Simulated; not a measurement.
# I3RbGe, r2SCAN: a self-consistent calculation at fixed positions

Program: an electronic-structure code (development build), plane waves with its own PAW datasets. The cell is a known structure type with other elements put in, then strained and with its atoms displaced. It was generated, and needn't be a real material.

## Input

Lengths are in Å, energies in eV and positions fractional. Keys for the starting density, mixing and convergence are left out.

```yaml
crystal:
  lattice:
    - [4.128234, 2.324691, 3.512438]
    - [-4.210414, 2.392342, 3.563395]
    - [0.017497, -4.647187, 3.490258]
  atoms:
    - { symbol: I, position: [0.465743, 0.943441, 0.506373] }
    - { symbol: I, position: [0.484791, 0.482497, 0.98655] }
    - { symbol: I, position: [0.919072, 0.49566, 0.548742] }
    - { symbol: Rb, position: [0.013156, 0.988282, 0.038309] }
    - { symbol: Ge, position: [0.576959, 0.554494, 0.590665] }
kpoints:
  mp_grid: { grid: [3, 3, 3], shift: [0.0, 0.0, 0.0] }
magnetization:
  spin_polarized: false
scf:
  occupations: { method: fermi_dirac }
  lower_state_search: "off"
hamiltonian:
  pseudopotentials: { kind: paw }
  xc: r2scan
basis:
  ecutwfc: 500
```

## Result

- Free energy: -30164.9561 eV per cell, -6032.9912 eV per atom (its zero depends on the PAW datasets)
- Energy extrapolated to zero smearing: -30164.9560 eV per cell
- Valence electrons: 74
- k-points at the start of the run: 14
- Spin: not polarised

Electrons near each atom are the smooth valence density's integral over a sphere (radii in Å: I 1.40, Rb 1.40, Ge 1.40). The spheres may overlap, only waves up to 11 Å⁻¹ are summed, and the values aren't ionic charges.

| Atom | Electrons |
|---|---|
| I 1 | 15.18 |
| I 2 | 15.21 |
| I 3 | 15.52 |
| Rb 4 | 7.43 |
| Ge 5 | 13.85 |

Long-wave Fourier components of the smooth valence density, as the integral over the cell of the density times exp(-iG·r), in electrons:

| h k l | d, Å | Re | Im |
|---|---|---|---|
| 0 1 0 | 6.008 | -20.3 | 7.76 |
| 1 0 0 | 5.891 | -20.3 | 7.69 |
| 0 0 1 | 5.803 | -17.7 | 11.2 |
| 0 1 1 | 4.248 | 0.26 | -19.8 |
| 1 1 0 | 4.245 | 4.30 | -19.1 |
| 1 0 1 | 4.228 | -1.30 | -14.2 |
| 1 -1 0 | 4.169 | 5.59 | -6.77 |
| 0 1 -1 | 4.103 | 3.89 | 3.20 |
| 1 0 -1 | 4.046 | 7.61 | -4.23 |
| 1 1 1 | 3.522 | 34.8 | 20.6 |
| 1 -1 1 | 3.397 | 29.7 | 5.58 |
| 1 -1 -1 | 3.374 | 25.3 | 1.84 |
| 1 1 -1 | 3.338 | 22.0 | 19.5 |
| 0 2 0 | 3.004 | 39.4 | 3.95 |

This state isn't known to be the ground state.
